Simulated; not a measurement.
# La3Mg3H3, PBE: a self-consistent calculation at fixed positions

Program: an electronic-structure code (development build), plane waves with its own PAW datasets. The cell is a known structure type with other elements put in, at an estimated volume. It was generated, and needn't be a real material.

## Input

Lengths are in Å, energies in eV and positions fractional. Keys for the starting density, mixing and convergence are left out.

```yaml
crystal:
  lattice:
    - [6.905907, 0.0, 0.0]
    - [-3.452954, 5.980694, 0.0]
    - [0.0, 0.0, 4.223626]
  atoms:
    - { symbol: La, position: [0.42374, 0.0, 0.0] }
    - { symbol: La, position: [0.57626, 0.57626, 0.0] }
    - { symbol: La, position: [0.0, 0.42374, 0.0] }
    - { symbol: Mg, position: [0.7552, 0.0, 0.5] }
    - { symbol: Mg, position: [0.2448, 0.2448, 0.5] }
    - { symbol: Mg, position: [0.0, 0.7552, 0.5] }
    - { symbol: H, position: [0.0, 0.0, 0.0] }
    - { symbol: H, position: [0.6667, 0.3333, 0.5] }
    - { symbol: H, position: [0.3333, 0.6667, 0.5] }
kpoints:
  mp_grid: { grid: [3, 3, 4], shift: [0.0, 0.0, 0.0] }
magnetization:
  spin_polarized: false
scf:
  occupations: { method: fermi_dirac }
  lower_state_search: "off"
hamiltonian:
  pseudopotentials: { kind: paw }
  xc: pbe
basis:
  ecutwfc: 420
```

## Result

- Free energy: -24567.2949 eV per cell, -2729.6994 eV per atom (its zero depends on the PAW datasets)
- Energy extrapolated to zero smearing: -24567.1592 eV per cell
- Valence electrons: 66
- k-points at the start of the run: 12
- Spin: not polarised

Electrons near each atom are the smooth valence density's integral over a sphere (radii in Å: La 1.40, Mg 1.40, H 0.66). The spheres may overlap, only waves up to 11 Å⁻¹ are summed, and the values aren't ionic charges.

| Atom | Electrons |
|---|---|
| La 1 | 8.33 |
| La 2 | 8.33 |
| La 3 | 8.33 |
| Mg 4 | 9.03 |
| Mg 5 | 9.03 |
| Mg 6 | 9.03 |
| H 7 | 0.52 |
| H 8 | 0.54 |
| H 9 | 0.54 |

Long-wave Fourier components of the smooth valence density, as its integral over the cell times exp(-iG·r), in electrons:

| h k l | d, Å | Re | Im |
|---|---|---|---|
| 0 1 0 | 5.981 | 3.16 | 0.00 |
| 1 0 0 | 5.981 | 3.16 | 0.00 |
| 1 -1 0 | 5.981 | 3.16 | 0.00 |
| 0 0 1 | 4.224 | -6.21 | 0.00 |
| 1 1 0 | 3.453 | -10.8 | 5.92 |
| 1 -2 0 | 3.453 | -10.8 | 5.92 |
| 2 -1 0 | 3.453 | -10.8 | -5.92 |
| 0 1 1 | 3.450 | -10.4 | 0.00 |
| 0 1 -1 | 3.450 | -10.4 | 0.00 |
| 1 0 1 | 3.450 | -10.4 | 0.00 |
| 1 0 -1 | 3.450 | -10.4 | 0.00 |
| 1 -1 1 | 3.450 | -10.3 | 0.00 |
| 1 -1 -1 | 3.450 | -10.3 | 0.00 |
| 0 2 0 | 2.990 | 1.33 | 0.00 |

This state isn't known to be the ground state.
